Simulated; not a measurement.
# Ni5Tb, r2SCAN +U: a self-consistent calculation at fixed positions

Program: an electronic-structure code (development build), plane waves with its own PAW datasets. The cell is a known structure type with other elements put in, at an estimated volume. It was generated, and needn't be a real material.

## Input

Lengths are in Å, energies in eV and positions fractional. Keys for the starting density, mixing and convergence are left out.

```yaml
crystal:
  lattice:
    - [2.43168146, 4.21179243, 0.0]
    - [-2.43168146, 4.21179243, 0.0]
    - [0.0, 0.0, 3.96138136]
  atoms:
    - { symbol: Ni, position: [0.3333, 0.3334, 0.0], spin: 2.0 }
    - { symbol: Ni, position: [0.6666, 0.6667, 0.0], spin: 2.0 }
    - { symbol: Ni, position: [0.5, 0.5, 0.5], spin: 2.0 }
    - { symbol: Ni, position: [0.5, 0.0, 0.5], spin: 2.0 }
    - { symbol: Ni, position: [0.0, 0.5, 0.5], spin: 2.0 }
    - { symbol: Tb, position: [0.0, 0.0, 0.0], spin: 6.0 }
kpoints:
  mp_grid: { grid: [4, 4, 5], shift: [0.0, 0.0, 0.5] }
magnetization:
  spin_polarized: true
scf:
  occupations: { method: fermi_dirac }
  lower_state_search: full
hamiltonian:
  pseudopotentials: { kind: paw }
  xc: r2scan
  hubbard:
    projectors: all-electron-ortho-atomic
    sites: [{ species: Ni, l: d, u_eff: 5.22 }]
basis:
  ecutwfc: 500
```

## Result

- Free energy: -39175.0573 eV per cell, -6529.1762 eV per atom (its zero depends on the PAW datasets)
- Energy extrapolated to zero smearing: -39175.0055 eV per cell
- Valence electrons: 109
- k-points at the start of the run: 42 (the crystal's symmetry wasn't imposed)
- Spin: collinear
- Total spin moment of the cell: about 2.3 μB

Electrons near each atom are the smooth valence density's integral over a sphere (radii in Å: Ni 1.38, Tb 1.40). The spheres may overlap, only waves up to 11 Å⁻¹ are summed, and the values aren't ionic charges. The spin moments are the program's own, from other spheres that don't overlap.

| Atom | Electrons | Spin moment, μB |
|---|---|---|
| Ni 1 | 17.96 | -0.90 |
| Ni 2 | 17.96 | -0.90 |
| Ni 3 | 17.95 | -0.90 |
| Ni 4 | 17.95 | -0.90 |
| Ni 5 | 17.93 | -0.94 |
| Tb 6 | 16.84 | 6.19 |

Long-wave Fourier components of the smooth valence density, as its integral over the cell times exp(-iG·r), in electrons:

| h k l | d, Å | Re | Im |
|---|---|---|---|
| 0 1 0 | 4.212 | -16.7 | 0.00 |
| 1 0 0 | 4.212 | -16.8 | 0.00 |
| 1 1 0 | 4.212 | -16.7 | 0.00 |
| 0 0 1 | 3.961 | -1.35 | 0.00 |
| 0 1 1 | 2.886 | 11.1 | 0.00 |
| 0 1 -1 | 2.886 | 11.1 | 0.00 |
| 1 0 1 | 2.886 | 11.2 | 0.00 |
| 1 0 -1 | 2.886 | 11.2 | 0.00 |
| 1 1 1 | 2.886 | 11.1 | 0.00 |
| 1 1 -1 | 2.886 | 11.1 | 0.00 |
| 1 -1 0 | 2.432 | 21.5 | 0.02 |
| 1 2 0 | 2.432 | 21.7 | -0.01 |
| 2 1 0 | 2.432 | 21.5 | 0.01 |
| 0 2 0 | 2.106 | 30.0 | 0.01 |

This state isn't known to be the ground state. An open f shell has many self-consistent states, and a run often ends in a higher one.
